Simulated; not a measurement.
# F8V2, r2SCAN: a self-consistent calculation at fixed positions

Program: an electronic-structure code (development build), plane waves with its own PAW datasets. The cell is strained, with displaced atoms. It was generated, and needn't be a real material.

## Input

Lengths are in Å, energies in eV and positions fractional. Keys for the starting density, mixing and convergence are left out.

```yaml
crystal:
  lattice:
    - [2.776826, -0.003724, -4.662835]
    - [0.015576, 5.385986, 0.013259]
    - [2.77031, 0.019937, 4.658481]
  atoms:
    - { symbol: F, position: [0.667587, 0.41284, 0.361572] }
    - { symbol: F, position: [0.837552, 0.911506, 0.640673] }
    - { symbol: F, position: [0.348573, 0.585624, 0.656413] }
    - { symbol: F, position: [0.168005, 0.089489, 0.362746] }
    - { symbol: V, position: [0.000389, 0.994335, 0.000582] }
    - { symbol: V, position: [0.49982, 0.489445, 0.997602] }
    - { symbol: F, position: [0.164422, 0.291027, 0.92327] }
    - { symbol: F, position: [0.330197, 0.792907, 0.075011] }
    - { symbol: F, position: [0.834491, 0.701262, 0.075299] }
    - { symbol: F, position: [0.674266, 0.19712, 0.931497] }
kpoints:
  mp_grid: { grid: [4, 4, 4], shift: [0.5, 0.5, 0.5] }
magnetization:
  spin_polarized: false
scf:
  occupations: { method: fermi_dirac, width: 0.0274 }
  lower_state_search: "off"
hamiltonian:
  pseudopotentials: { kind: paw }
  xc: r2scan
basis:
  ecutwfc: 500
```

## Result

- Free energy: -12318.4862 eV per cell, -1231.8486 eV per atom (its zero depends on the PAW datasets)
- Energy extrapolated to zero smearing: -12318.4815 eV per cell
- Valence electrons: 82
- k-points at the start of the run: 32
- Spin: not polarised

Electrons near each atom are the smooth valence density's integral over a sphere (radii in Å: F 0.96, V 1.40). The spheres may overlap, only waves up to 11 Å⁻¹ are summed, and the values aren't ionic charges.

| Atom | Electrons |
|---|---|
| F 1 | 6.69 |
| F 2 | 6.68 |
| F 3 | 6.72 |
| F 4 | 6.67 |
| V 5 | 13.24 |
| V 6 | 13.43 |
| F 7 | 6.73 |
| F 8 | 6.73 |
| F 9 | 6.73 |
| F 10 | 6.74 |

Long-wave Fourier components of the smooth valence density, as the integral over the cell of the density times exp(-iG·r), in electrons:

| h k l | d, Å | Re | Im |
|---|---|---|---|
| 0 1 0 | 5.386 | 0.16 | -0.39 |
| 1 0 0 | 4.770 | 0.12 | 0.32 |
| 0 0 1 | 4.764 | 27.3 | 0.41 |
| 1 0 -1 | 4.661 | 0.02 | 0.07 |
| 0 1 1 | 3.582 | 0.32 | -0.16 |
| 1 1 0 | 3.575 | 24.9 | 0.22 |
| 1 -1 0 | 3.567 | 25.0 | -0.76 |
| 0 1 -1 | 3.555 | -0.60 | 0.31 |
| 1 -1 -1 | 3.533 | 24.1 | -0.98 |
| 1 1 -1 | 3.516 | 24.3 | 0.85 |
| 1 0 1 | 2.773 | 0.46 | -0.64 |
| 2 0 -1 | 2.712 | 17.6 | -0.75 |
| 1 0 -2 | 2.709 | 0.10 | 0.97 |
| 0 2 0 | 2.693 | 6.93 | 0.60 |

This state isn't known to be the ground state.
